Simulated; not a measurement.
# Mg3Au3Gd3, PBE: a self-consistent calculation at fixed positions

Program: an electronic-structure code (development build), plane waves with its own PAW datasets. The cell matches entry 1510159 of the Crystallography Open Database, at 0.981 times its volume per atom.

## Input

Lengths are in Å, energies in eV and positions fractional. Keys for the starting density, mixing and convergence are left out.

```yaml
crystal:
  lattice:
    - [3.757369, 6.507953, 0.0]
    - [-3.757369, 6.507953, 0.0]
    - [0.0, 0.0, 4.100763]
  atoms:
    - { symbol: Mg, position: [0.754, 0.246, 0.5] }
    - { symbol: Mg, position: [0.246, 0.0, 0.5] }
    - { symbol: Mg, position: [0.0, 0.754, 0.5] }
    - { symbol: Au, position: [0.0, 0.0, 0.0] }
    - { symbol: Au, position: [0.3333, 0.3334, 0.5] }
    - { symbol: Au, position: [0.6667, 0.6666, 0.5] }
    - { symbol: Gd, position: [0.4125, 0.5875, 0.0] }
    - { symbol: Gd, position: [0.5875, 0.0, 0.0] }
    - { symbol: Gd, position: [0.0, 0.4125, 0.0] }
kpoints:
  mp_grid: { grid: [3, 3, 5], shift: [0.0, 0.0, 0.0] }
magnetization:
  spin_polarized: false
scf:
  occupations: { method: fermi_dirac }
  lower_state_search: "off"
hamiltonian:
  pseudopotentials: { kind: paw }
  xc: pbe
basis:
  ecutwfc: 420
```

## Result

- Free energy: -73201.2291 eV per cell, -8133.4699 eV per atom (its zero depends on the PAW datasets)
- Energy extrapolated to zero smearing: -73199.9435 eV per cell
- Valence electrons: 141
- k-points at the start of the run: 12
- Spin: not polarised

Electrons near each atom are the smooth valence density's integral over a sphere (radii in Å: Mg 1.40, Au 1.40, Gd 1.40). The spheres may overlap, only waves up to 11 Å⁻¹ are summed, and the values aren't ionic charges.

| Atom | Electrons |
|---|---|
| Mg 1 | 9.07 |
| Mg 2 | 9.07 |
| Mg 3 | 9.07 |
| Au 4 | 17.99 |
| Au 5 | 17.94 |
| Au 6 | 17.94 |
| Gd 7 | 15.87 |
| Gd 8 | 15.87 |
| Gd 9 | 15.87 |

Long-wave Fourier components of the smooth valence density, as its integral over the cell times exp(-iG·r), in electrons:

| h k l | d, Å | Re | Im |
|---|---|---|---|
| 0 1 0 | 6.508 | -1.53 | 0.00 |
| 1 1 0 | 6.508 | -1.51 | 0.00 |
| 1 0 0 | 6.508 | -1.51 | 0.00 |
| 0 0 1 | 4.101 | 0.52 | 0.00 |
| 1 2 0 | 3.757 | 18.6 | 8.81 |
| 1 -1 0 | 3.757 | 18.6 | 8.81 |
| 2 1 0 | 3.757 | 18.6 | -8.81 |
| 0 1 1 | 3.469 | 10.1 | 0.00 |
| 0 1 -1 | 3.469 | 10.1 | 0.00 |
| 1 1 1 | 3.469 | 10.1 | 0.00 |
| 1 1 -1 | 3.469 | 10.1 | 0.00 |
| 1 0 1 | 3.469 | 10.1 | 0.00 |
| 1 0 -1 | 3.469 | 10.1 | 0.00 |
| 0 2 0 | 3.254 | 14.1 | 0.00 |

This state isn't known to be the ground state.
